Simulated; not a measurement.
# EuIn2As2, HSE06: a self-consistent calculation at fixed positions

Program: an electronic-structure code (development build), plane waves with its own PAW datasets. The cell is strained, with displaced atoms. It was generated, and needn't be a real material.

## Input

Lengths are in Å, energies in eV and positions fractional. Keys for the starting density, mixing and convergence are left out.

```yaml
crystal:
  lattice:
    - [2.086278, 3.615699, 0.025622]
    - [-2.184879, 3.672626, -0.045024]
    - [0.180424, -2.452839, 8.569577]
  atoms:
    - { symbol: Eu, position: [0.474774, 0.477374, 0.492507], spin: 7.0 }
    - { symbol: In, position: [0.756891, 0.675824, 0.148773] }
    - { symbol: In, position: [0.285211, 0.277291, 0.864532] }
    - { symbol: As, position: [0.080193, 0.034238, 0.263327] }
    - { symbol: As, position: [0.937023, 0.826955, 0.714028] }
kpoints:
  mp_grid: { grid: [3, 3, 1], shift: [0, 0, 0] }
magnetization:
  spin_polarized: true
scf:
  occupations: { method: fermi_dirac }
hamiltonian:
  pseudopotentials: { kind: paw }
  xc: hse06
basis:
  ecutwfc: 420
```

## Result

The hybrid ran on the mesh above. Its free energy and density were then corrected to a 5×5×2 mesh, by adding the change that a PBE run showed between the two meshes.

- Free energy: -29688.9841 eV per cell, -5937.7968 eV per atom (its zero depends on the PAW datasets)
- Valence electrons: 73
- k-points at the start of the run: 5
- Spin: collinear
- Total spin moment of the cell: about 7.3 μB

Electrons near each atom are the smooth valence density's integral over a sphere (radii in Å: Eu 1.40, In 1.40, As 1.40). The spheres may overlap, only waves up to 11 Å⁻¹ are summed, and the values aren't ionic charges. The spin moments are the program's own, from other spheres that don't overlap.

| Atom | Electrons | Spin moment, μB |
|---|---|---|
| Eu 1 | 14.88 | 6.86 |
| In 2 | 11.48 | 0.02 |
| In 3 | 11.36 | 0.02 |
| As 4 | 14.24 | -0.01 |
| As 5 | 14.14 | -0.02 |

Long-wave Fourier components of the smooth valence density, as the integral over the cell of the density times exp(-iG·r), in electrons:

| h k l | d, Å | Re | Im |
|---|---|---|---|
| 0 0 1 | 8.559 | -4.90 | -1.62 |
| 0 0 2 | 4.280 | -14.5 | -1.76 |
| 0 1 0 | 3.671 | -0.31 | 5.23 |
| 1 0 0 | 3.618 | 7.71 | -2.70 |
| 0 1 -1 | 3.610 | 5.30 | 1.82 |
| 1 1 -1 | 3.609 | 1.93 | 2.55 |
| 1 1 0 | 3.500 | 4.27 | 6.75 |
| 1 0 -1 | 3.479 | 3.27 | 1.68 |
| 1 0 1 | 3.203 | 9.39 | -0.08 |
| 0 1 1 | 3.179 | 5.36 | -4.57 |
| 1 1 -2 | 3.175 | 4.85 | -0.48 |
| 0 1 -2 | 3.063 | -41.3 | -9.14 |
| 1 1 1 | 2.965 | -39.4 | -11.3 |
| 1 0 -2 | 2.934 | -42.9 | 3.91 |

This state isn't known to be the ground state. The atoms' spin moments are those before the correction to the finer mesh.
